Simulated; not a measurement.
# Si2OK2Sn2, a composed functional: a self-consistent calculation at fixed positions

Program: an electronic-structure code (development build), plane waves with its own PAW datasets. The cell is a known structure type with other elements put in, at an estimated volume. It was generated, and needn't be a real material.

## Input

Lengths are in Å, energies in eV and positions fractional. Keys for the starting density, mixing and convergence are left out.

```yaml
crystal:
  lattice:
    - [2.768414, 4.795031, 0.0]
    - [-2.768414, 4.795031, 0.0]
    - [0.0, 0.0, 7.464392]
  atoms:
    - { symbol: Si, position: [0.0, 0.0, 0.28] }
    - { symbol: Si, position: [0.0, 0.0, 0.72] }
    - { symbol: O, position: [0.0, 0.0, 0.5] }
    - { symbol: K, position: [0.3333, 0.3334, 0.5] }
    - { symbol: K, position: [0.6667, 0.6666, 0.5] }
    - { symbol: Sn, position: [0.3333, 0.3334, 0.0] }
    - { symbol: Sn, position: [0.6667, 0.6666, 0.0] }
kpoints:
  mp_grid: { grid: [4, 4, 3], shift: [0.0, 0.0, 0.0] }
magnetization:
  spin_polarized: false
scf:
  occupations: { method: fermi_dirac }
  lower_state_search: "off"
hamiltonian:
  pseudopotentials: { kind: paw }
  xc: { exchange: { b88: 0.29, rpbe: 0.71 }, correlation: lda }
basis:
  ecutwfc: 420
```

## Result

- Free energy: -17192.8093 eV per cell, -2456.1156 eV per atom (its zero depends on the PAW datasets)
- Energy extrapolated to zero smearing: -17192.7421 eV per cell
- Valence electrons: 60
- k-points at the start of the run: 14
- Spin: not polarised

Electrons near each atom are the smooth valence density's integral over a sphere (radii in Å: Si 1.40, O 0.95, K 1.40, Sn 1.40). The spheres may overlap, only waves up to 11 Å⁻¹ are summed, and the values aren't ionic charges.

| Atom | Electrons |
|---|---|
| Si 1 | 3.91 |
| Si 2 | 3.91 |
| O 3 | 5.95 |
| K 4 | 7.87 |
| K 5 | 7.87 |
| Sn 6 | 12.08 |
| Sn 7 | 12.08 |

Long-wave Fourier components of the smooth valence density, as its integral over the cell times exp(-iG·r), in electrons:

| h k l | d, Å | Re | Im |
|---|---|---|---|
| 0 0 1 | 7.464 | 2.71 | 0.00 |
| 0 1 0 | 4.795 | -7.57 | 0.00 |
| 1 0 0 | 4.795 | -7.55 | 0.00 |
| 1 1 0 | 4.795 | -7.55 | 0.00 |
| 0 1 1 | 4.034 | -9.68 | 0.00 |
| 0 1 -1 | 4.034 | -9.68 | 0.00 |
| 1 0 1 | 4.034 | -9.68 | 0.00 |
| 1 0 -1 | 4.034 | -9.68 | 0.00 |
| 1 1 1 | 4.034 | -9.68 | 0.00 |
| 1 1 -1 | 4.034 | -9.68 | 0.00 |
| 0 0 2 | 3.732 | 32.1 | 0.00 |
| 0 1 2 | 2.945 | -10.5 | 0.00 |
| 0 1 -2 | 2.945 | -10.5 | 0.00 |
| 1 0 2 | 2.945 | -10.5 | 0.00 |

This state isn't known to be the ground state.
